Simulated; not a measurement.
# W2Li2O8Ni, a composed functional: a self-consistent calculation at fixed positions

Program: an electronic-structure code (development build), plane waves with its own PAW datasets. The cell is strained, with displaced atoms. It was generated, and needn't be a real material.

## Input

Lengths are in Å, energies in eV and positions fractional. Keys for the starting density, mixing and convergence are left out.

```yaml
crystal:
  lattice:
    - [4.950407, 0.070945, 0.024162]
    - [-2.355471, 5.187415, -0.130028]
    - [0.210438, 2.13259, 5.452808]
  atoms:
    - { symbol: W, position: [0.259846, 0.537954, 0.65949] }
    - { symbol: W, position: [0.713483, 0.465196, 0.351379] }
    - { symbol: Li, position: [0.037749, 0.072218, 0.261727] }
    - { symbol: Li, position: [0.985635, 0.920842, 0.747354] }
    - { symbol: O, position: [0.974579, 0.240008, 0.91969] }
    - { symbol: O, position: [0.038057, 0.768934, 0.087473] }
    - { symbol: O, position: [0.514988, 0.753444, 0.800737] }
    - { symbol: O, position: [0.490802, 0.25249, 0.191461] }
    - { symbol: O, position: [0.553614, 0.72431, 0.327471] }
    - { symbol: O, position: [0.451812, 0.270947, 0.676178] }
    - { symbol: O, position: [0.043225, 0.728693, 0.548818] }
    - { symbol: O, position: [0.96256, 0.268438, 0.461961] }
    - { symbol: Ni, position: [0.495568, 0.999993, 0.005323] }
kpoints:
  mp_grid: { grid: [4, 4, 4], shift: [0.0, 0.5, 0.5] }
magnetization:
  spin_polarized: false
scf:
  occupations: { method: fermi_dirac }
  lower_state_search: "off"
hamiltonian:
  pseudopotentials: { kind: paw }
  xc: { exchange: rpbe, correlation: lyp }
basis:
  ecutwfc: 420
```

## Result

- Free energy: -31591.0348 eV per cell, -2430.0796 eV per atom (its zero depends on the PAW datasets)
- Energy extrapolated to zero smearing: -31590.9321 eV per cell
- Valence electrons: 100
- k-points at the start of the run: 32
- Spin: not polarised

Electrons near each atom are the smooth valence density's integral over a sphere (radii in Å: W 1.40, Li 1.40, O 0.95, Ni 1.38). The spheres may overlap, only waves up to 11 Å⁻¹ are summed, and the values aren't ionic charges.

| Atom | Electrons |
|---|---|
| W 1 | 13.34 |
| W 2 | 13.18 |
| Li 3 | 3.33 |
| Li 4 | 3.37 |
| O 5 | 5.71 |
| O 6 | 5.68 |
| O 7 | 5.75 |
| O 8 | 5.76 |
| O 9 | 5.79 |
| O 10 | 5.76 |
| O 11 | 5.80 |
| O 12 | 5.71 |
| Ni 13 | 17.35 |

Long-wave Fourier components of the smooth valence density, as its integral over the cell times exp(-iG·r), in electrons:

| h k l | d, Å | Re | Im |
|---|---|---|---|
| 0 0 1 | 5.499 | 1.16 | 0.18 |
| 0 1 0 | 4.906 | -2.15 | 0.19 |
| 0 1 1 | 4.507 | 25.1 | -1.06 |
| 1 0 0 | 4.457 | -13.7 | -1.24 |
| 1 -1 0 | 4.376 | -12.3 | -0.98 |
| 1 0 1 | 3.831 | 2.14 | 0.66 |
| 1 -1 -1 | 3.647 | 3.48 | 1.07 |
| 1 -1 1 | 3.237 | -27.6 | -1.41 |
| 1 0 -1 | 3.183 | -25.7 | -2.37 |
| 0 1 -1 | 3.162 | 27.2 | 0.46 |
| 0 1 2 | 2.851 | 17.3 | -2.28 |
| 1 1 1 | 2.840 | -24.5 | -0.67 |
| 1 1 0 | 2.757 | -3.93 | -0.30 |
| 0 0 2 | 2.749 | 4.69 | -1.26 |

This state isn't known to be the ground state.
